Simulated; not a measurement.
# TbSb3, PBE: a self-consistent calculation at fixed positions

Program: an electronic-structure code (development build), plane waves with its own PAW datasets. The cell is a known structure type with other elements put in, then strained and with its atoms displaced. It was generated, and needn't be a real material.

## Input

Lengths are in Å, energies in eV and positions fractional. Keys for the starting density, mixing and convergence are left out.

```yaml
crystal:
  lattice:
    - [4.749469, -0.010126, -0.025187]
    - [-0.010126, 4.715003, 0.007726]
    - [-0.025187, 0.007726, 4.797331]
  atoms:
    - { symbol: Tb, position: [0.9936, 0.011989, 0.989945] }
    - { symbol: Sb, position: [0.06103, 0.466543, 0.447723] }
    - { symbol: Sb, position: [0.441862, 0.981464, 0.507921] }
    - { symbol: Sb, position: [0.482641, 0.528938, 0.97825] }
kpoints:
  mp_grid: { grid: [4, 4, 4], shift: [0.5, 0.5, 0.0] }
magnetization:
  spin_polarized: false
scf:
  occupations: { method: fermi_dirac }
  lower_state_search: "off"
hamiltonian:
  pseudopotentials: { kind: paw }
  xc: pbe
basis:
  ecutwfc: 420
```

## Result

- Free energy: -29393.7167 eV per cell, -7348.4292 eV per atom (its zero depends on the PAW datasets)
- Energy extrapolated to zero smearing: -29393.3146 eV per cell
- Valence electrons: 64
- k-points at the start of the run: 32
- Spin: not polarised

Electrons near each atom are the smooth valence density's integral over a sphere (radii in Å: Tb 1.40, Sb 1.40). The spheres may overlap, only waves up to 11 Å⁻¹ are summed, and the values aren't ionic charges.

| Atom | Electrons |
|---|---|
| Tb 1 | 16.89 |
| Sb 2 | 13.11 |
| Sb 3 | 13.11 |
| Sb 4 | 13.08 |

Long-wave Fourier components of the smooth valence density, as its integral over the cell times exp(-iG·r), in electrons:

| h k l | d, Å | Re | Im |
|---|---|---|---|
| 0 0 1 | 4.797 | 3.85 | -0.67 |
| 1 0 0 | 4.749 | 3.29 | -9.31 |
| 0 1 0 | 4.715 | 3.64 | -0.11 |
| 1 0 -1 | 3.393 | 4.44 | 10.2 |
| 0 1 1 | 3.368 | 1.55 | 4.59 |
| 1 0 1 | 3.357 | 2.68 | 2.41 |
| 0 1 -1 | 3.357 | 3.33 | -1.44 |
| 1 -1 0 | 3.353 | 4.33 | 7.20 |
| 1 1 0 | 3.339 | 4.08 | -4.01 |
| 1 -1 -1 | 2.761 | 31.8 | -2.30 |
| 1 1 -1 | 2.747 | 33.1 | -2.57 |
| 1 -1 1 | 2.736 | 34.0 | 4.77 |
| 1 1 1 | 2.734 | 34.4 | 5.48 |
| 0 0 2 | 2.399 | 29.2 | 6.81 |

This state isn't known to be the ground state.
